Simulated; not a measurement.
# Ba4Ge2Ga2N2, LDA: a self-consistent calculation at fixed positions

Program: an electronic-structure code (development build), plane waves with its own PAW datasets. The cell is a known structure type with other elements put in, at an estimated volume, with no exact symmetry. It was generated, and needn't be a real material.

## Input

Lengths are in Å, energies in eV and positions fractional. Keys for the starting density, mixing and convergence are left out.

```yaml
crystal:
  lattice:
    - [7.39906749, -0.00430075, 0.08402773]
    - [-0.00249715, 4.20486541, 0.03343244]
    - [-2.97254932, 0.07177687, 8.75609531]
  atoms:
    - { symbol: Ba, position: [0.821681, 0.22646, 0.078004] }
    - { symbol: Ba, position: [0.219608, 0.722702, 0.995418] }
    - { symbol: Ba, position: [0.805725, 0.215756, 0.601597] }
    - { symbol: Ba, position: [0.173847, 0.734034, 0.378979] }
    - { symbol: Ge, position: [0.342661, 0.218411, 0.72185] }
    - { symbol: Ge, position: [0.653826, 0.726708, 0.302268] }
    - { symbol: Ga, position: [0.461063, 0.245608, 0.232925] }
    - { symbol: Ga, position: [0.552005, 0.781255, 0.75916] }
    - { symbol: "N", position: [0.172123, 0.229468, 0.164453] }
    - { symbol: "N", position: [0.824758, 0.753154, 0.825383] }
kpoints:
  mp_grid: { grid: [3, 4, 2], shift: [0.0, 0.0, 0.5] }
magnetization:
  spin_polarized: false
scf:
  occupations: { method: cold, width: 0.0426 }
  lower_state_search: "off"
hamiltonian:
  pseudopotentials: { kind: paw }
  xc: lda
basis:
  ecutwfc: 420
```

## Result

- Free energy: -39716.8252 eV per cell, -3971.6825 eV per atom (its zero depends on the PAW datasets)
- Energy extrapolated to zero smearing: -39716.8243 eV per cell
- Valence electrons: 104
- k-points at the start of the run: 12
- Spin: not polarised

Electrons near each atom are the smooth valence density's integral over a sphere (radii in Å: Ba 1.40, Ge 1.40, Ga 1.40, N 1.02). The spheres may overlap, only waves up to 11 Å⁻¹ are summed, and the values aren't ionic charges.

| Atom | Electrons |
|---|---|
| Ba 1 | 7.41 |
| Ba 2 | 7.45 |
| Ba 3 | 7.35 |
| Ba 4 | 7.37 |
| Ge 5 | 12.84 |
| Ge 6 | 12.99 |
| Ga 7 | 12.25 |
| Ga 8 | 12.27 |
| N 9 | 4.72 |
| N 10 | 4.61 |

Long-wave Fourier components of the smooth valence density, as its integral over the cell times exp(-iG·r), in electrons:

| h k l | d, Å | Re | Im |
|---|---|---|---|
| 0 0 1 | 8.789 | 3.23 | -3.84 |
| 1 0 0 | 7.033 | -21.9 | 0.60 |
| 1 0 -1 | 6.578 | 2.64 | -1.96 |
| 1 0 1 | 4.810 | 5.07 | -5.31 |
| 0 0 2 | 4.394 | -34.9 | -2.54 |
| 1 0 -2 | 4.390 | 34.3 | 0.94 |
| 0 1 0 | 4.205 | 4.10 | -0.05 |
| 0 1 1 | 3.817 | -2.53 | 4.12 |
| 0 1 -1 | 3.769 | 2.38 | -7.07 |
| 2 0 -1 | 3.683 | 16.3 | 3.89 |
| 1 1 0 | 3.615 | -15.1 | -0.68 |
| 1 -1 0 | 3.603 | 11.5 | 0.27 |
| 1 -1 -1 | 3.556 | 3.73 | 0.95 |
| 1 1 -1 | 3.530 | -2.67 | 7.71 |

This state isn't known to be the ground state.
